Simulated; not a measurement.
# Rb2Br6W, r2SCAN: a self-consistent calculation at fixed positions

Program: an electronic-structure code (development build), plane waves with its own PAW datasets. The cell is a crystal's, with a point defect. It was generated, and needn't be a real material.

## Input

Lengths are in Å, energies in eV and positions fractional. Keys for the starting density, mixing and convergence are left out.

```yaml
crystal:
  lattice:
    - [-0.000222, 5.198068, 5.187591]
    - [5.185969, 0.002521, 5.184848]
    - [5.185926, 5.195282, 0.002564]
  atoms:
    - { symbol: Rb, position: [0.250674, 0.247842, 0.254834] }
    - { symbol: Rb, position: [0.757458, 0.750331, 0.74867] }
    - { symbol: Br, position: [0.755755, 0.234188, 0.241383] }
    - { symbol: W, position: [0.243403, 0.757928, 0.237842] }
    - { symbol: Br, position: [0.23455, 0.763253, 0.760754] }
    - { symbol: Br, position: [0.755333, 0.244725, 0.759507] }
    - { symbol: Br, position: [0.234366, 0.24639, 0.763159] }
    - { symbol: Br, position: [0.763299, 0.76124, 0.238295] }
    - { symbol: Br, position: [0.99729, 0.99893, 0.001491] }
kpoints:
  mp_grid: { grid: [3, 3, 3], shift: [0.5, 0.0, 0.5] }
magnetization:
  spin_polarized: false
scf:
  occupations: { method: fermi_dirac }
  lower_state_search: "off"
hamiltonian:
  pseudopotentials: { kind: paw }
  xc: r2scan
basis:
  ecutwfc: 500
```

## Result

- Free energy: -33707.0761 eV per cell, -3745.2307 eV per atom (its zero depends on the PAW datasets)
- Energy extrapolated to zero smearing: -33706.9619 eV per cell
- Valence electrons: 74
- k-points at the start of the run: 14
- Spin: not polarised

Electrons near each atom are the smooth valence density's integral over a sphere (radii in Å: Rb 1.40, Br 1.40, W 1.40). The spheres may overlap, only waves up to 11 Å⁻¹ are summed, and the values aren't ionic charges.

| Atom | Electrons |
|---|---|
| Rb 1 | 7.46 |
| Rb 2 | 7.46 |
| Br 3 | 6.08 |
| W 4 | 11.98 |
| Br 5 | 6.08 |
| Br 6 | 6.17 |
| Br 7 | 6.07 |
| Br 8 | 6.09 |
| Br 9 | 6.38 |

Long-wave Fourier components of the smooth valence density, as its integral over the cell times exp(-iG·r), in electrons:

| h k l | d, Å | Re | Im |
|---|---|---|---|
| 1 0 0 | 5.994 | 8.13 | -5.71 |
| 1 1 1 | 5.993 | 8.01 | -5.72 |
| 0 1 0 | 5.989 | 7.81 | 5.82 |
| 0 0 1 | 5.989 | 7.90 | -5.83 |
| 1 0 1 | 5.195 | -3.57 | -0.14 |
| 0 1 1 | 5.186 | 8.03 | -0.11 |
| 1 1 0 | 5.185 | 8.02 | 0.86 |
| 2 1 1 | 3.672 | 1.20 | -0.68 |
| 1 -1 0 | 3.671 | 1.21 | -0.96 |
| 1 1 2 | 3.670 | 1.28 | -1.79 |
| 0 1 -1 | 3.668 | 1.20 | 1.43 |
| 1 0 -1 | 3.667 | 11.4 | -0.63 |
| 1 2 1 | 3.667 | 11.4 | -0.09 |
| 2 0 1 | 3.133 | 2.02 | 4.51 |

This state isn't known to be the ground state.
